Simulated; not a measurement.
# Sb6Ti3MoCu2, PBE +U: a self-consistent calculation at fixed positions

Program: an electronic-structure code (development build), plane waves with its own PAW datasets. The cell is a crystal's, with a point defect. It was generated, and needn't be a real material.

## Input

Lengths are in Å, energies in eV and positions fractional. Keys for the starting density, mixing and convergence are left out.

```yaml
crystal:
  lattice:
    - [7.871164, -0.003773, -0.005985]
    - [-0.001887, 3.921546, -0.003545]
    - [3.928989, -0.009697, 8.640164]
  atoms:
    - { symbol: Sb, position: [0.334309, 0.527621, 0.352065] }
    - { symbol: Sb, position: [0.823718, 0.406143, 0.386628] }
    - { symbol: Sb, position: [0.437184, 0.953525, 0.622262] }
    - { symbol: Sb, position: [0.930099, 0.016372, 0.617279] }
    - { symbol: Ti, position: [0.123184, 0.478739, 0.738821], spin: 1.0 }
    - { symbol: Ti, position: [0.644087, 0.506943, 0.68974], spin: -1.0 }
    - { symbol: Ti, position: [0.112968, 0.988232, 0.271225], spin: -1.0 }
    - { symbol: Mo, position: [0.650438, 0.059851, 0.290934], spin: -2.0 }
    - { symbol: Sb, position: [0.250897, 0.473304, 0.021417] }
    - { symbol: Sb, position: [0.75598, 0.505299, 0.001027] }
    - { symbol: Cu, position: [0.015749, 0.00251, 0.994245], spin: 1.0 }
    - { symbol: Cu, position: [0.511882, 0.986559, 0.004196], spin: -1.0 }
kpoints:
  mp_grid: { grid: [3, 5, 2], shift: [0.5, 0.5, 0.5] }
magnetization:
  spin_polarized: true
scf:
  occupations: { method: methfessel_paxton, width: 0.0191 }
hamiltonian:
  pseudopotentials: { kind: paw }
  xc: pbe
  hubbard:
    sites:
      - { species: Cu, l: d, u_eff: 2.51 }
      - { species: Ti, l: d, u_eff: 1.37 }
    projectors: all-electron-ortho-atomic
basis:
  ecutwfc: 420
```

## Result

- Free energy: -64606.5459 eV per cell, -5383.8788 eV per atom (its zero depends on the PAW datasets)
- Energy extrapolated to zero smearing: -64606.5460 eV per cell
- Valence electrons: 178
- k-points at the start of the run: 15
- Spin: collinear
- Total spin moment of the cell: about 0.1 μB

Electrons near each atom are the smooth valence density's integral over a sphere (radii in Å: Sb 1.40, Ti 1.40, Mo 1.40, Cu 1.40). The spheres may overlap, only waves up to 11 Å⁻¹ are summed, and the values aren't ionic charges. The spin moments are the program's own, from other spheres that don't overlap.

| Atom | Electrons | Spin moment, μB |
|---|---|---|
| Sb 1 | 13.06 | 0.01 |
| Sb 2 | 13.48 | 0.01 |
| Sb 3 | 13.20 | -0.01 |
| Sb 4 | 13.18 | -0.01 |
| Ti 5 | 10.58 | 1.04 |
| Ti 6 | 10.78 | -0.53 |
| Ti 7 | 10.78 | -0.40 |
| Mo 8 | 12.55 | 0.01 |
| Sb 9 | 13.11 | 0.01 |
| Sb 10 | 13.05 | -0.01 |
| Cu 11 | 18.42 | 0.02 |
| Cu 12 | 18.36 | -0.01 |

Long-wave Fourier components of the smooth valence density, as its integral over the cell times exp(-iG·r), in electrons:

| h k l | d, Å | Re | Im |
|---|---|---|---|
| 0 0 1 | 8.643 | 15.5 | -5.06 |
| 1 0 0 | 7.168 | 1.33 | 4.54 |
| 1 0 1 | 7.159 | 1.67 | -4.63 |
| 1 0 -1 | 4.653 | 3.08 | -8.58 |
| 1 0 2 | 4.646 | -1.95 | 7.95 |
| 0 0 2 | 4.322 | 21.8 | -3.52 |
| 2 0 1 | 3.936 | 10.7 | -1.21 |
| 0 1 0 | 3.921 | 12.9 | -6.22 |
| 2 0 0 | 3.584 | 9.82 | -5.44 |
| 2 0 2 | 3.580 | 13.2 | 3.32 |
| 0 1 -1 | 3.574 | 15.2 | 5.73 |
| 0 1 1 | 3.569 | 3.81 | -1.00 |
| 1 -1 1 | 3.442 | 7.69 | 1.41 |
| 1 -1 0 | 3.441 | -6.20 | 8.73 |

This state isn't known to be the ground state.
